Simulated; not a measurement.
# Mn6Zn2N2, r2SCAN: a self-consistent calculation at fixed positions

Program: an electronic-structure code (development build), plane waves with its own PAW datasets. The cell is disordered. It was generated, and needn't be a real material.

## Input

Lengths are in Å, energies in eV and positions fractional. Keys for the starting density, mixing and convergence are left out.

```yaml
crystal:
  lattice:
    - [4.896643, -1.036289, 0.187218]
    - [-0.450159, 5.366895, -0.192525]
    - [-0.299078, -0.175841, 5.248806]
  atoms:
    - { symbol: Mn, position: [0.283912, 0.678556, 0.126595] }
    - { symbol: Mn, position: [0.550487, 0.454543, 0.815461] }
    - { symbol: Mn, position: [0.970835, 0.236692, 0.255022] }
    - { symbol: Mn, position: [0.031395, 0.397953, 0.729065] }
    - { symbol: Mn, position: [0.885048, 0.76695, 0.38928] }
    - { symbol: Mn, position: [0.920284, 0.904478, 0.870184] }
    - { symbol: Zn, position: [0.407569, 0.846652, 0.701411] }
    - { symbol: Zn, position: [0.48091, 0.371597, 0.345323] }
    - { symbol: "N", position: [0.552286, 0.014718, 0.337599] }
    - { symbol: "N", position: [0.618495, 0.12279, 0.987546] }
kpoints:
  mp_grid: { grid: [4, 4, 4], shift: [0.0, 0.0, 0.5] }
magnetization:
  spin_polarized: false
scf:
  occupations: { method: fermi_dirac }
  lower_state_search: "off"
hamiltonian:
  pseudopotentials: { kind: paw }
  xc: r2scan
basis:
  ecutwfc: 500
```

## Result

- Free energy: -30831.0476 eV per cell, -3083.1048 eV per atom (its zero depends on the PAW datasets)
- Energy extrapolated to zero smearing: -30830.7586 eV per cell
- Valence electrons: 124
- k-points at the start of the run: 32
- Spin: not polarised

Electrons near each atom are the smooth valence density's integral over a sphere (radii in Å: Mn 1.40, Zn 1.40, N 1.02). The spheres may overlap, only waves up to 11 Å⁻¹ are summed, and the values aren't ionic charges.

| Atom | Electrons |
|---|---|
| Mn 1 | 14.51 |
| Mn 2 | 14.49 |
| Mn 3 | 14.54 |
| Mn 4 | 14.34 |
| Mn 5 | 14.27 |
| Mn 6 | 14.37 |
| Zn 7 | 11.53 |
| Zn 8 | 11.61 |
| N 9 | 4.66 |
| N 10 | 4.64 |

Long-wave Fourier components of the smooth valence density, as its integral over the cell times exp(-iG·r), in electrons:

| h k l | d, Å | Re | Im |
|---|---|---|---|
| 0 0 1 | 5.247 | 4.20 | 1.65 |
| 0 1 0 | 5.146 | -9.31 | 5.26 |
| 1 0 0 | 4.793 | 5.27 | 3.25 |
| 1 -1 0 | 4.161 | 2.82 | 10.6 |
| 0 1 -1 | 3.811 | 6.29 | 5.31 |
| 1 0 -1 | 3.595 | 0.42 | -0.65 |
| 0 1 1 | 3.551 | -3.07 | -1.18 |
| 1 0 1 | 3.485 | -2.32 | -7.68 |
| 1 -1 1 | 3.309 | -1.07 | 7.66 |
| 1 -1 -1 | 3.214 | -5.47 | 7.11 |
| 1 1 0 | 3.088 | 14.3 | 8.53 |
| 1 1 -1 | 2.737 | 8.43 | 7.48 |
| 0 0 2 | 2.623 | -31.7 | 20.3 |
| 1 -2 0 | 2.604 | -11.7 | 1.89 |

This state isn't known to be the ground state.
